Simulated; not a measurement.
# C3ONH9, PBEsol: a self-consistent calculation at fixed positions

Program: an electronic-structure code (development build), plane waves with its own PAW datasets. The system is an isolated atom, molecule or cluster in a periodic box.

## Input

Lengths are in Å, energies in eV and positions fractional. Keys for the starting density, mixing and convergence are left out.

```yaml
crystal:
  lattice:
    - [13.177875, 0.0, 0.0]
    - [0.0, 13.519785, 0.0]
    - [0.0, 0.0, 13.678616]
  atoms:
    - { symbol: C, position: [0.557210282, 0.514500742, 0.499380986] }
    - { symbol: O, position: [0.49078701, 0.599752362, 0.51259346] }
    - { symbol: C, position: [0.528112841, 0.435193006, 0.572689023] }
    - { symbol: C, position: [0.415272223, 0.407773846, 0.558105161] }
    - { symbol: "N", position: [0.542964025, 0.475365211, 0.400586323] }
    - { symbol: H, position: [0.630560213, 0.538259435, 0.515904565] }
    - { symbol: H, position: [0.521756228, 0.639903193, 0.561196623] }
    - { symbol: H, position: [0.536591808, 0.463159337, 0.644084519] }
    - { symbol: H, position: [0.57313044, 0.37138576, 0.561122306] }
    - { symbol: H, position: [0.404136268, 0.374573471, 0.488224581] }
    - { symbol: H, position: [0.392977593, 0.360096807, 0.61544096] }
    - { symbol: H, position: [0.369439787, 0.47556041, 0.562315279] }
    - { symbol: H, position: [0.585922831, 0.415819034, 0.396534262] }
    - { symbol: H, position: [0.575300714, 0.528327434, 0.355915481] }
kpoints:
  mp_grid: { grid: [1, 1, 1], shift: [0.0, 0.0, 0.0] }
magnetization:
  spin_polarized: false
scf:
  occupations: { method: fermi_dirac }
  lower_state_search: "off"
hamiltonian:
  pseudopotentials: { kind: paw }
  xc: pbesol
basis:
  ecutwfc: 420
```

## Result

- Free energy: -1821.3150 eV per cell, -130.0939 eV per atom (its zero depends on the PAW datasets)
- Energy extrapolated to zero smearing: -1821.3150 eV per cell
- Valence electrons: 32
- k-points at the start of the run: 1
- Spin: not polarised

Electrons near each atom are the smooth valence density's integral over a sphere (radii in Å: C 1.06, O 0.95, N 1.02, H 0.66). The spheres may overlap, only waves up to 11 Å⁻¹ are summed, and the values aren't ionic charges.

| Atom | Electrons |
|---|---|
| C 1 | 4.87 |
| O 2 | 5.94 |
| C 3 | 4.74 |
| C 4 | 4.67 |
| N 5 | 5.48 |
| H 6 | 0.96 |
| H 7 | 1.10 |
| H 8 | 0.92 |
| H 9 | 0.92 |
| H 10 | 0.90 |
| H 11 | 0.92 |
| H 12 | 0.86 |
| H 13 | 1.02 |
| H 14 | 0.94 |

Long-wave Fourier components of the smooth valence density, as its integral over the cell times exp(-iG·r), in electrons:

| h k l | d, Å | Re | Im |
|---|---|---|---|
| 0 0 1 | 13.679 | -28.3 | 1.81 |
| 0 1 0 | 13.520 | -27.7 | -2.47 |
| 1 0 0 | 13.178 | -28.8 | 1.36 |
| 0 1 1 | 9.616 | 25.6 | 0.65 |
| 0 1 -1 | 9.616 | 23.1 | 2.62 |
| 1 0 1 | 9.490 | 27.4 | -2.46 |
| 1 0 -1 | 9.490 | 23.6 | 0.45 |
| 1 1 0 | 9.437 | 23.8 | -0.08 |
| 1 -1 0 | 9.437 | 26.1 | -3.49 |
| 1 1 1 | 7.768 | -23.6 | 0.52 |
| 1 1 -1 | 7.768 | -18.2 | 0.28 |
| 1 -1 1 | 7.768 | -23.7 | 3.75 |
| 1 -1 -1 | 7.768 | -22.4 | 1.01 |
| 0 0 2 | 6.839 | 19.3 | -3.62 |

This state isn't known to be the ground state.
